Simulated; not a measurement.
# NaZn4Te3, a composed functional: a self-consistent calculation at fixed positions

Program: an electronic-structure code (development build), plane waves with its own PAW datasets. The cell is a known structure type with other elements put in, at an estimated volume. It was generated, and needn't be a real material.

## Input

Lengths are in Å, energies in eV and positions fractional. Keys for the starting density, mixing and convergence are left out.

```yaml
crystal:
  lattice:
    - [2.22942, 3.861462, 0.0]
    - [-2.22942, 3.861462, 0.0]
    - [0.0, -2.574308, 11.713712]
  atoms:
    - { symbol: Na, position: [0.5, 0.5, 0.5] }
    - { symbol: Zn, position: [0.09206, 0.09206, 0.27618] }
    - { symbol: Zn, position: [0.90794, 0.90794, 0.72382] }
    - { symbol: Zn, position: [0.3006, 0.3006, 0.9018] }
    - { symbol: Zn, position: [0.6994, 0.6994, 0.0982] }
    - { symbol: Te, position: [0.22599, 0.22599, 0.67797] }
    - { symbol: Te, position: [0.77401, 0.77401, 0.32203] }
    - { symbol: Te, position: [0.0, 0.0, 0.0] }
kpoints:
  mp_grid: { grid: [3, 3, 1], shift: [0, 0, 0] }
magnetization:
  spin_polarized: false
scf:
  occupations: { method: fermi_dirac }
hamiltonian:
  pseudopotentials: { kind: paw }
  xc:
    exchange: pbe
    correlation: pbe
    exx: { coeff: 0.456, omega: 0.335 }
basis:
  ecutwfc: 420
```

## Result

The hybrid ran on the mesh above. Its free energy and density were then corrected to a 5×5×2 mesh, by adding the change that a PBE run showed between the two meshes.

- Free energy: -35727.3083 eV per cell, -4465.9135 eV per atom (its zero depends on the PAW datasets)
- Valence electrons: 105
- k-points at the start of the run: 4
- Spin: not polarised

Electrons near each atom are the smooth valence density's integral over a sphere (radii in Å: Na 1.40, Zn 1.40, Te 1.40). The spheres may overlap, only waves up to 11 Å⁻¹ are summed, and the values aren't ionic charges.

| Atom | Electrons |
|---|---|
| Na 1 | 8.24 |
| Zn 2 | 11.19 |
| Zn 3 | 11.19 |
| Zn 4 | 11.15 |
| Zn 5 | 11.15 |
| Te 6 | 14.26 |
| Te 7 | 14.26 |
| Te 8 | 14.10 |

Long-wave Fourier components of the smooth valence density, as its integral over the cell times exp(-iG·r), in electrons:

| h k l | d, Å | Re | Im |
|---|---|---|---|
| 0 0 1 | 11.714 | 8.42 | 0.00 |
| 0 0 2 | 5.857 | -8.29 | 0.00 |
| 0 0 3 | 3.905 | 30.2 | 0.00 |
| 0 1 0 | 3.838 | 17.3 | 0.00 |
| 1 0 0 | 3.838 | 17.3 | 0.00 |
| 1 1 -1 | 3.838 | 17.4 | 0.00 |
| 0 1 -1 | 3.772 | -10.6 | 0.00 |
| 1 0 -1 | 3.772 | -10.6 | 0.00 |
| 1 1 0 | 3.772 | -10.6 | 0.00 |
| 0 1 1 | 3.535 | 28.3 | 0.00 |
| 1 0 1 | 3.535 | 28.3 | 0.00 |
| 1 1 -2 | 3.535 | 28.4 | 0.00 |
| 0 1 -2 | 3.384 | -17.8 | 0.00 |
| 1 0 -2 | 3.384 | -17.8 | 0.00 |

This state isn't known to be the ground state.
